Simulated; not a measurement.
# NaIO3, a composed functional: a self-consistent calculation at fixed positions

Program: an electronic-structure code (development build), plane waves with its own PAW datasets. The cell is strained, with displaced atoms. It was generated, and needn't be a real material.

## Input

Lengths are in Å, energies in eV and positions fractional. Keys for the starting density, mixing and convergence are left out.

```yaml
crystal:
  lattice:
    - [2.881978, 3.14689, 0.011867]
    - [2.868036, -3.134305, 0.045242]
    - [-0.040225, 0.02122, -4.076496]
  atoms:
    - { symbol: Na, position: [0.997082, 0.997874, 0.99731] }
    - { symbol: I, position: [0.496102, 0.491907, 0.513508] }
    - { symbol: O, position: [0.001649, 0.997792, 0.499216] }
    - { symbol: O, position: [0.496325, 0.999754, 0.005519] }
    - { symbol: O, position: [0.993717, 0.499761, 0.004544] }
kpoints:
  mp_grid: { grid: [3, 3, 3], shift: [0, 0, 0] }
magnetization:
  spin_polarized: false
scf:
  occupations: { method: fermi_dirac }
hamiltonian:
  pseudopotentials: { kind: paw }
  xc:
    exchange: pbe
    correlation: pbe
    exx: { coeff: 0.309, omega: 0.328 }
basis:
  ecutwfc: 420
```

## Result

The hybrid ran on the mesh above. Its free energy and density were then corrected to a 4×4×5 mesh, by adding the change that a PBE run showed between the two meshes.

- Free energy: -10691.3905 eV per cell, -2138.2781 eV per atom (its zero depends on the PAW datasets)
- Valence electrons: 44
- k-points at the start of the run: 14
- Spin: not polarised

Electrons near each atom are the smooth valence density's integral over a sphere (radii in Å: Na 1.40, I 1.40, O 0.95). The spheres may overlap, only waves up to 11 Å⁻¹ are summed, and the values aren't ionic charges.

| Atom | Electrons |
|---|---|
| Na 1 | 9.26 |
| I 2 | 14.41 |
| O 3 | 5.33 |
| O 4 | 5.31 |
| O 5 | 5.31 |

Long-wave Fourier components of the smooth valence density, as the integral over the cell of the density times exp(-iG·r), in electrons:

| h k l | d, Å | Re | Im |
|---|---|---|---|
| 1 0 0 | 4.250 | 0.44 | -0.14 |
| 0 1 0 | 4.231 | 0.48 | -0.46 |
| 0 0 1 | 4.076 | 0.57 | 0.81 |
| 1 -1 0 | 3.140 | 12.6 | -0.62 |
| 0 1 -1 | 2.968 | 12.1 | 1.30 |
| 1 0 -1 | 2.953 | 12.1 | 1.19 |
| 1 0 1 | 2.931 | 12.1 | -0.22 |
| 0 1 1 | 2.904 | 12.0 | -0.24 |
| 1 1 0 | 2.875 | 12.0 | 0.66 |
| 1 -1 1 | 2.501 | -13.4 | 1.14 |
| 1 -1 -1 | 2.475 | -13.3 | -0.91 |
| 1 1 -1 | 2.371 | -12.5 | -1.62 |
| 1 1 1 | 2.327 | -12.5 | 0.32 |
| 2 0 0 | 2.125 | 22.0 | 0.87 |

This state isn't known to be the ground state.
